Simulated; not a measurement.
# Rb2I6Cu4, PBE: a self-consistent calculation at fixed positions

Program: an electronic-structure code (development build), plane waves with its own PAW datasets. The cell is a crystal's, with a point defect. It was generated, and needn't be a real material.

## Input

Lengths are in Å, energies in eV and positions fractional. Keys for the starting density, mixing and convergence are left out.

```yaml
crystal:
  lattice:
    - [5.32242, 6.488108, 0.089001]
    - [5.261696, -6.439482, -0.017419]
    - [-0.041377, -0.049259, -6.020009]
  atoms:
    - { symbol: Rb, position: [0.676689, 0.313112, 0.752291] }
    - { symbol: Rb, position: [0.326516, 0.670272, 0.224368] }
    - { symbol: I, position: [0.85891, 0.848985, 0.976553] }
    - { symbol: Cu, position: [0.144277, 0.147153, 0.477974] }
    - { symbol: Cu, position: [0.149061, 0.131294, 0.953535] }
    - { symbol: Cu, position: [0.839393, 0.849934, 0.505838] }
    - { symbol: I, position: [0.147261, 0.90484, 0.722368] }
    - { symbol: I, position: [0.885407, 0.126148, 0.217016] }
    - { symbol: Cu, position: [0.583977, 0.8234, 0.774252] }
    - { symbol: I, position: [0.403807, 0.161503, 0.238966] }
    - { symbol: I, position: [0.826657, 0.589559, 0.269834] }
    - { symbol: I, position: [0.153715, 0.371367, 0.743366] }
kpoints:
  mp_grid: { grid: [3, 3, 3], shift: [0.5, 0.0, 0.5] }
magnetization:
  spin_polarized: false
scf:
  occupations: { method: fermi_dirac }
  lower_state_search: "off"
hamiltonian:
  pseudopotentials: { kind: paw }
  xc: pbe
basis:
  ecutwfc: 420
```

## Result

- Free energy: -78111.5265 eV per cell, -6509.2939 eV per atom (its zero depends on the PAW datasets)
- Energy extrapolated to zero smearing: -78111.4327 eV per cell
- Valence electrons: 196
- k-points at the start of the run: 14
- Spin: not polarised

Electrons near each atom are the smooth valence density's integral over a sphere (radii in Å: Rb 1.40, I 1.40, Cu 1.40). The spheres may overlap, only waves up to 11 Å⁻¹ are summed, and the values aren't ionic charges.

| Atom | Electrons |
|---|---|
| Rb 1 | 7.42 |
| Rb 2 | 7.42 |
| I 3 | 15.30 |
| Cu 4 | 18.66 |
| Cu 5 | 18.84 |
| Cu 6 | 18.32 |
| I 7 | 15.28 |
| I 8 | 15.21 |
| Cu 9 | 18.18 |
| I 10 | 15.16 |
| I 11 | 15.19 |
| I 12 | 15.26 |

Long-wave Fourier components of the smooth valence density, as the integral over the cell of the density times exp(-iG·r), in electrons:

| h k l | d, Å | Re | Im |
|---|---|---|---|
| 1 0 0 | 8.225 | 43.2 | -2.31 |
| 0 1 0 | 8.152 | 52.6 | -3.18 |
| 1 -1 0 | 6.463 | 67.0 | 1.66 |
| 0 0 1 | 6.019 | -0.86 | 8.54 |
| 1 1 0 | 5.292 | -30.9 | -17.9 |
| 1 0 -1 | 4.907 | -20.7 | -0.65 |
| 0 1 -1 | 4.843 | 17.5 | -10.9 |
| 0 1 1 | 4.842 | -14.0 | 5.20 |
| 1 0 1 | 4.810 | 10.1 | -1.80 |
| 1 -1 -1 | 4.441 | 14.8 | -1.91 |
| 1 -1 1 | 4.369 | -24.5 | 10.7 |
| 2 0 0 | 4.113 | -26.0 | -7.64 |
| 0 2 0 | 4.076 | -27.9 | -3.17 |
| 2 -1 0 | 4.003 | 34.3 | -5.64 |

This state isn't known to be the ground state.
